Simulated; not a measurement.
# LuPt, a composed functional: a self-consistent calculation at fixed positions

Program: an electronic-structure code (development build), plane waves with its own PAW datasets. The cell is a known structure type with other elements put in, at an estimated volume. It was generated, and needn't be a real material.

## Input

Lengths are in Å, energies in eV and positions fractional. Keys for the starting density, mixing and convergence are left out.

```yaml
crystal:
  lattice:
    - [3.705324, 0.0, 0.0]
    - [0.0, 3.705324, 0.0]
    - [0.0, 0.0, 3.705324]
  atoms:
    - { symbol: Lu, position: [0.0, 0.0, 0.0] }
    - { symbol: Pt, position: [0.5, 0.5, 0.5] }
kpoints:
  mp_grid: { grid: [5, 5, 5], shift: [0.0, 0.0, 0.0] }
magnetization:
  spin_polarized: false
scf:
  occupations: { method: fermi_dirac }
  lower_state_search: "off"
hamiltonian:
  pseudopotentials: { kind: paw }
  xc: { exchange: { slater: 0.55, pbe: 0.45 }, correlation: lyp }
basis:
  ecutwfc: 420
```

## Result

- Free energy: -26851.1144 eV per cell, -13425.5572 eV per atom (its zero depends on the PAW datasets)
- Energy extrapolated to zero smearing: -26851.0907 eV per cell
- Valence electrons: 43
- k-points at the start of the run: 10
- Spin: not polarised

Electrons near each atom are the smooth valence density's integral over a sphere (radii in Å: Lu 1.40, Pt 1.40). The spheres may overlap, only waves up to 11 Å⁻¹ are summed, and the values aren't ionic charges.

| Atom | Electrons |
|---|---|
| Lu 1 | 22.69 |
| Pt 2 | 16.78 |

Long-wave Fourier components of the smooth valence density, as the integral over the cell of the density times exp(-iG·r), in electrons:

| h k l | d, Å | Re | Im |
|---|---|---|---|
| 0 0 1 | 3.705 | 6.17 | 0.00 |
| 0 1 0 | 3.705 | 6.17 | 0.00 |
| 1 0 0 | 3.705 | 6.17 | 0.00 |
| 0 1 1 | 2.620 | 25.1 | 0.00 |
| 0 1 -1 | 2.620 | 25.1 | 0.00 |
| 1 0 1 | 2.620 | 25.1 | 0.00 |
| 1 0 -1 | 2.620 | 25.1 | 0.00 |
| 1 1 0 | 2.620 | 25.1 | 0.00 |
| 1 -1 0 | 2.620 | 25.1 | 0.00 |
| 1 1 1 | 2.139 | 6.39 | 0.00 |
| 1 1 -1 | 2.139 | 6.39 | 0.00 |
| 1 -1 1 | 2.139 | 6.39 | 0.00 |
| 1 -1 -1 | 2.139 | 6.39 | 0.00 |
| 0 0 2 | 1.853 | 17.0 | 0.00 |

This state isn't known to be the ground state.
